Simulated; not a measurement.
# Cu2Zr2S2O2, revPBE: a self-consistent calculation at fixed positions

Program: an electronic-structure code (development build), plane waves with its own PAW datasets. The cell is a known structure type with other elements put in, at an estimated volume. It was generated, and needn't be a real material.

## Input

Lengths are in Å, energies in eV and positions fractional. Keys for the starting density, mixing and convergence are left out.

```yaml
crystal:
  lattice:
    - [1.80387088, 3.12439526, 0.0]
    - [-1.80387088, 3.12439526, 0.0]
    - [0.0, 0.0, 10.91293977]
  atoms:
    - { symbol: Cu, position: [0.0, 0.0, 0.44016], spin: 1, spin_axis: [0.17089, -0.40112, 0.89995] }
    - { symbol: Cu, position: [0.0, 0.0, 0.94016], spin: 1, spin_axis: [0.33118, -0.89213, -0.3073] }
    - { symbol: Zr, position: [0.33333, 0.33334, 0.70707] }
    - { symbol: Zr, position: [0.66667, 0.66666, 0.20707] }
    - { symbol: S, position: [0.66667, 0.66666, 0.52821] }
    - { symbol: S, position: [0.33333, 0.33334, 0.02821] }
    - { symbol: O, position: [0.0, 0.0, 0.2756] }
    - { symbol: O, position: [0.0, 0.0, 0.7756] }
kpoints:
  mp_grid: { grid: [6, 6, 2], shift: [0.0, 0.0, 0.0] }
magnetization:
  noncollinear: true
  spin_orbit: false
scf:
  occupations: { method: fermi_dirac, width: 0.0614 }
hamiltonian:
  pseudopotentials: { kind: paw }
  xc: revpbe
basis:
  ecutwfc: 420
```

## Result

- Free energy: -24586.6052 eV per cell, -3073.3257 eV per atom (its zero depends on the PAW datasets)
- Energy extrapolated to zero smearing: -24586.5949 eV per cell
- Valence electrons: 86
- k-points at the start of the run: 14
- Spin: spinor wavefunctions
- Total spin moment of the cell: about (0.7, -1.7, 0.8) μB

Electrons near each atom are the smooth valence density's integral over a sphere (radii in Å: Cu 1.40, Zr 1.40, S 1.32, O 0.95). The spheres may overlap, only waves up to 11 Å⁻¹ are summed, and the values aren't ionic charges. The spin moments are the program's own, under a smooth weight round each atom that overlaps its neighbours', so an atom can show some of a neighbour's spin and they needn't add up to the total.

| Atom | Electrons | Spin moment (x, y, z), μB |
|---|---|---|
| Cu 1 | 19.22 | 0.01, -0.03, 0.01 |
| Cu 2 | 19.22 | 0.01, -0.03, 0.01 |
| Zr 3 | 9.98 | 0.16, -0.41, 0.19 |
| Zr 4 | 9.98 | 0.16, -0.41, 0.18 |
| S 5 | 5.55 | 0.00, -0.01, 0.01 |
| S 6 | 5.55 | 0.00, -0.01, 0.00 |
| O 7 | 5.76 | 0.04, -0.11, 0.05 |
| O 8 | 5.76 | 0.04, -0.11, 0.05 |

Long-wave Fourier components of the smooth valence density, as its integral over the cell times exp(-iG·r), in electrons:

| h k l | d, Å | Re | Im |
|---|---|---|---|
| 0 0 2 | 5.457 | 7.84 | 14.3 |
| 0 1 0 | 3.124 | 29.8 | 0.00 |
| 1 1 0 | 3.124 | 29.8 | 0.00 |
| 1 0 0 | 3.124 | 29.8 | 0.00 |
| 0 1 1 | 3.004 | 8.94 | -1.78 |
| 0 1 -1 | 3.004 | -8.94 | -1.78 |
| 1 1 1 | 3.004 | -8.94 | 1.78 |
| 1 1 -1 | 3.004 | 8.94 | 1.78 |
| 1 0 1 | 3.004 | 8.94 | -1.78 |
| 1 0 -1 | 3.004 | -8.94 | -1.78 |
| 0 0 4 | 2.728 | 17.0 | 29.3 |
| 0 1 2 | 2.711 | 14.8 | 25.0 |
| 0 1 -2 | 2.711 | 14.8 | -25.0 |
| 1 0 2 | 2.711 | 14.8 | 25.0 |

This state isn't known to be the ground state.
